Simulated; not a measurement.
# UNaO4, PBE0: a self-consistent calculation at fixed positions

Program: an electronic-structure code (development build), plane waves with its own PAW datasets. The cell matches entry 9001846 of the Crystallography Open Database, at 1.000 times its volume per atom.

## Input

Lengths are in Å, energies in eV and positions fractional. Keys for the starting density, mixing and convergence are left out.

```yaml
crystal:
  lattice:
    - [1.977, 1.14142, 5.88667]
    - [-1.977, 1.14142, 5.88667]
    - [0.0, -2.28284, 5.88667]
  atoms:
    - { symbol: U, position: [0.0, 0.0, 0.0], spin: 2.0 }
    - { symbol: Na, position: [0.5, 0.5, 0.5] }
    - { symbol: O, position: [0.1069, 0.1069, 0.1069] }
    - { symbol: O, position: [0.8931, 0.8931, 0.8931] }
    - { symbol: O, position: [0.3488, 0.3488, 0.3488] }
    - { symbol: O, position: [0.6512, 0.6512, 0.6512] }
kpoints:
  mp_grid: { grid: [5, 5, 5], shift: [0, 0, 0] }
magnetization:
  spin_polarized: true
scf:
  occupations: { method: fermi_dirac }
hamiltonian:
  pseudopotentials: { kind: paw }
  xc: pbe0
basis:
  ecutwfc: 420
```

## Result

- Free energy: -17846.3066 eV per cell, -2974.3844 eV per atom (its zero depends on the PAW datasets)
- Energy extrapolated to zero smearing: -17846.3011 eV per cell
- Valence electrons: 47
- k-points at the start of the run: 19
- Spin: collinear
- Total spin moment of the cell: about 1.0 μB

Electrons near each atom are the smooth valence density's integral over a sphere (radii in Å: U 1.40, Na 1.40, O 0.95). The spheres may overlap, only waves up to 11 Å⁻¹ are summed, and the values aren't ionic charges. The spin moments are the program's own, from other spheres that don't overlap.

| Atom | Electrons | Spin moment, μB |
|---|---|---|
| U 1 | 11.60 | -0.03 |
| Na 2 | 8.26 | 0.00 |
| O 3 | 5.77 | 0.04 |
| O 4 | 5.77 | 0.04 |
| O 5 | 5.66 | 0.49 |
| O 6 | 5.66 | 0.49 |

Long-wave Fourier components of the smooth valence density, as the integral over the cell of the density times exp(-iG·r), in electrons:

| h k l | d, Å | Re | Im |
|---|---|---|---|
| 1 1 1 | 5.887 | 8.25 | 0.00 |
| 0 0 1 | 3.362 | 1.33 | 0.00 |
| 0 1 0 | 3.362 | 1.33 | 0.00 |
| 1 0 0 | 3.362 | 1.33 | 0.00 |
| 1 1 0 | 3.193 | 11.8 | 0.00 |
| 0 1 1 | 3.193 | 11.8 | 0.00 |
| 1 0 1 | 3.193 | 11.8 | 0.00 |
| 2 2 2 | 2.943 | 13.3 | 0.00 |
| 1 1 2 | 2.706 | -3.32 | 0.00 |
| 1 2 1 | 2.706 | -3.32 | 0.00 |
| 2 1 1 | 2.706 | -3.32 | 0.00 |
| 2 2 1 | 2.458 | -10.4 | 0.00 |
| 1 2 2 | 2.458 | -10.4 | 0.00 |
| 2 1 2 | 2.458 | -10.4 | 0.00 |

This state isn't known to be the ground state. An open f shell has many self-consistent states, and a run often ends in a higher one.
